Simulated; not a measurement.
# Ni2Na2I6, a composed functional: a self-consistent calculation at fixed positions

Program: an electronic-structure code (development build), plane waves with its own PAW datasets. The cell is a known structure type with other elements put in, at an estimated volume. It was generated, and needn't be a real material.

## Input

Lengths are in Å, energies in eV and positions fractional. Keys for the starting density, mixing and convergence are left out.

```yaml
crystal:
  lattice:
    - [4.093592, 0.0, 0.0]
    - [2.046796, -6.792519, 0.0]
    - [0.0, 0.0, -9.991153]
  atoms:
    - { symbol: Ni, position: [0.0, 0.0, 0.0] }
    - { symbol: Ni, position: [0.0, 0.0, 0.5] }
    - { symbol: Na, position: [0.254, 0.492, 0.75] }
    - { symbol: Na, position: [0.746, 0.508, 0.25] }
    - { symbol: I, position: [0.9276, 0.1448, 0.75] }
    - { symbol: I, position: [0.0724, 0.8552, 0.25] }
    - { symbol: I, position: [0.6273, 0.7454, 0.9424] }
    - { symbol: I, position: [0.3727, 0.2546, 0.4424] }
    - { symbol: I, position: [0.3727, 0.2546, 0.0576] }
    - { symbol: I, position: [0.6273, 0.7454, 0.5576] }
kpoints:
  mp_grid: { grid: [5, 3, 2], shift: [0.5, 0.5, 0.5] }
magnetization:
  spin_polarized: false
scf:
  occupations: { method: fermi_dirac }
  lower_state_search: "off"
hamiltonian:
  pseudopotentials: { kind: paw }
  xc:
    exchange: { pbe: { weight: 1.0, kappa: 1.106, mu: 0.2273 } }
    correlation: pbe
basis:
  ecutwfc: 420
```

## Result

- Free energy: -59824.9214 eV per cell, -5982.4921 eV per atom (its zero depends on the PAW datasets)
- Energy extrapolated to zero smearing: -59824.7677 eV per cell
- Valence electrons: 156
- k-points at the start of the run: 8
- Spin: not polarised

Electrons near each atom are the smooth valence density's integral over a sphere (radii in Å: Ni 1.38, Na 1.40, I 1.40). The spheres may overlap, only waves up to 11 Å⁻¹ are summed, and the values aren't ionic charges.

| Atom | Electrons |
|---|---|
| Ni 1 | 17.34 |
| Ni 2 | 17.34 |
| Na 3 | 8.20 |
| Na 4 | 8.20 |
| I 5 | 15.15 |
| I 6 | 15.15 |
| I 7 | 15.11 |
| I 8 | 15.11 |
| I 9 | 15.11 |
| I 10 | 15.11 |

Long-wave Fourier components of the smooth valence density, as its integral over the cell times exp(-iG·r), in electrons:

| h k l | d, Å | Re | Im |
|---|---|---|---|
| 0 1 0 | 6.793 | 34.2 | 0.00 |
| 0 1 1 | 5.617 | 3.23 | 0.00 |
| 0 1 -1 | 5.617 | -3.23 | 0.00 |
| 0 0 2 | 4.996 | 30.2 | 0.00 |
| 0 1 2 | 4.024 | 28.5 | 0.00 |
| 0 1 -2 | 4.024 | 28.5 | 0.00 |
| 1 0 0 | 3.920 | 17.4 | 0.00 |
| 1 1 0 | 3.920 | 17.4 | 0.00 |
| 1 0 1 | 3.649 | -8.06 | 0.00 |
| 1 0 -1 | 3.649 | 8.06 | 0.00 |
| 1 1 1 | 3.649 | 8.06 | 0.00 |
| 1 1 -1 | 3.649 | -8.06 | 0.00 |
| 0 2 0 | 3.396 | -7.72 | 0.00 |
| 0 2 1 | 3.216 | 20.2 | 0.00 |

This state isn't known to be the ground state.
